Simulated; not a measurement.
# Os4Si4Sm2, PBE: a self-consistent calculation at fixed positions

Program: an electronic-structure code (development build), plane waves with its own PAW datasets. The cell is a slab in vacuum. It was generated, and needn't be a real material.

## Input

Lengths are in Å, energies in eV and positions fractional. Keys for the starting density, mixing and convergence are left out.

```yaml
crystal:
  lattice:
    - [4.216258, 0.0, 0.0]
    - [2.030227, 5.445526, 0.0]
    - [0.0, 0.0, 19.616829]
  atoms:
    - { symbol: Os, position: [0.255425, 0.558822, 0.015841] }
    - { symbol: Os, position: [0.114706, 0.826755, 0.211334] }
    - { symbol: Os, position: [0.638945, 0.716343, 0.097459] }
    - { symbol: Os, position: [0.485907, 0.971761, 0.288524] }
    - { symbol: Si, position: [0.355686, 0.405331, 0.137846] }
    - { symbol: Si, position: [0.127672, 0.694395, 0.324576] }
    - { symbol: Si, position: [0.548113, 0.984808, 0.173251] }
    - { symbol: Si, position: [0.387645, 0.228458, 0.367142] }
    - { symbol: Sm, position: [0.897247, 0.048925, 0.048328] }
    - { symbol: Sm, position: [0.730498, 0.351745, 0.247557] }
kpoints:
  mp_grid: { grid: [5, 4, 1], shift: [0.0, 0.5, 0.0] }
magnetization:
  spin_polarized: false
scf:
  occupations: { method: fermi_dirac }
  lower_state_search: "off"
hamiltonian:
  pseudopotentials: { kind: paw }
  xc: pbe
basis:
  ecutwfc: 420
```

## Result

- Free energy: -64556.5104 eV per cell, -6455.6510 eV per atom (its zero depends on the PAW datasets)
- Energy extrapolated to zero smearing: -64555.7184 eV per cell
- Valence electrons: 112
- k-points at the start of the run: 10
- Spin: not polarised

Electrons near each atom are the smooth valence density's integral over a sphere (radii in Å: Os 1.40, Si 1.40, Sm 1.40). The spheres may overlap, only waves up to 11 Å⁻¹ are summed, and the values aren't ionic charges.

| Atom | Electrons |
|---|---|
| Os 1 | 14.62 |
| Os 2 | 15.11 |
| Os 3 | 15.01 |
| Os 4 | 15.29 |
| Si 5 | 3.50 |
| Si 6 | 3.34 |
| Si 7 | 4.78 |
| Si 8 | 3.61 |
| Sm 9 | 13.80 |
| Sm 10 | 13.85 |

Long-wave Fourier components of the smooth valence density, as the integral over the cell of the density times exp(-iG·r), in electrons:

| h k l | d, Å | Re | Im |
|---|---|---|---|
| 0 0 1 | 19.617 | 43.8 | -74.4 |
| 0 0 2 | 9.808 | -14.5 | -26.3 |
| 0 0 3 | 6.539 | 17.2 | 3.54 |
| 0 1 0 | 5.446 | 8.61 | 16.6 |
| 0 1 1 | 5.247 | 4.72 | 1.59 |
| 0 1 -1 | 5.247 | -14.3 | 25.6 |
| 0 0 4 | 4.904 | 26.5 | -23.8 |
| 0 1 2 | 4.761 | 1.08 | 3.81 |
| 0 1 -2 | 4.761 | -26.4 | 1.51 |
| 0 1 3 | 4.184 | 7.36 | -1.02 |
| 0 1 -3 | 4.184 | -7.35 | -9.17 |
| 1 0 0 | 3.951 | -6.59 | 2.62 |
| 0 0 5 | 3.923 | 0.12 | -30.1 |
| 1 1 0 | 3.913 | 14.2 | 6.09 |

This state isn't known to be the ground state. Spin polarisation was switched off, and a magnetic state may lie much lower.
